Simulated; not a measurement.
# P2Li2Be2, B3LYP5: a self-consistent calculation at fixed positions

Program: an electronic-structure code (development build), plane waves with its own PAW datasets. The cell is a known structure type with other elements put in, then strained and with its atoms displaced. It was generated, and needn't be a real material.

## Input

Lengths are in Å, energies in eV and positions fractional. Keys for the starting density, mixing and convergence are left out.

```yaml
crystal:
  lattice:
    - [3.63746, 0.013671, -0.03658]
    - [0.013671, 3.641318, -0.055145]
    - [-0.06068, -0.091477, 5.95488]
  atoms:
    - { symbol: P, position: [0.972784, 0.533362, 0.755985] }
    - { symbol: P, position: [0.450691, 0.955208, 0.219364] }
    - { symbol: Li, position: [0.984557, 0.471563, 0.342509] }
    - { symbol: Li, position: [0.504643, 0.018263, 0.644134] }
    - { symbol: Be, position: [0.030118, 0.01747, 0.001598] }
    - { symbol: Be, position: [0.502853, 0.553035, 0.970144] }
kpoints:
  mp_grid: { grid: [3, 3, 2], shift: [0, 0, 0] }
magnetization:
  spin_polarized: false
scf:
  occupations: { method: fermi_dirac, width: 0.0966 }
hamiltonian:
  pseudopotentials: { kind: paw }
  xc: b3lyp5
basis:
  ecutwfc: 420
```

## Result

The hybrid ran on the mesh above. Its free energy and density were then corrected to a 5×5×3 mesh, by adding the change that a BLYP run showed between the two meshes.

- Free energy: -2116.4339 eV per cell, -352.7390 eV per atom (its zero depends on the PAW datasets)
- Valence electrons: 20
- k-points at the start of the run: 10
- Spin: not polarised

Electrons near each atom are the smooth valence density's integral over a sphere (radii in Å: P 1.39, Li 1.40, Be 1.31). The spheres may overlap, only waves up to 11 Å⁻¹ are summed, and the values aren't ionic charges.

| Atom | Electrons |
|---|---|
| P 1 | 4.78 |
| P 2 | 4.84 |
| Li 3 | 2.81 |
| Li 4 | 2.81 |
| Be 5 | 2.16 |
| Be 6 | 2.21 |

Long-wave Fourier components of the smooth valence density, as the integral over the cell of the density times exp(-iG·r), in electrons:

| h k l | d, Å | Re | Im |
|---|---|---|---|
| 0 0 1 | 5.952 | 0.83 | 0.17 |
| 0 1 0 | 3.640 | 0.02 | 0.91 |
| 1 0 0 | 3.637 | 0.05 | -0.26 |
| 0 1 -1 | 3.148 | 0.25 | 1.74 |
| 1 0 -1 | 3.131 | 0.72 | -1.18 |
| 1 0 1 | 3.076 | -1.06 | 0.31 |
| 0 1 1 | 3.064 | 0.19 | -0.31 |
| 0 0 2 | 2.976 | -3.67 | -0.49 |
| 1 1 0 | 2.582 | -4.96 | -1.19 |
| 1 -1 0 | 2.564 | -5.09 | -0.43 |
| 1 1 -1 | 2.400 | 3.31 | -0.11 |
| 1 -1 1 | 2.361 | 2.67 | 0.20 |
| 1 -1 -1 | 2.348 | 1.63 | -0.14 |
| 0 1 -2 | 2.339 | 0.20 | 3.43 |

This state isn't known to be the ground state.
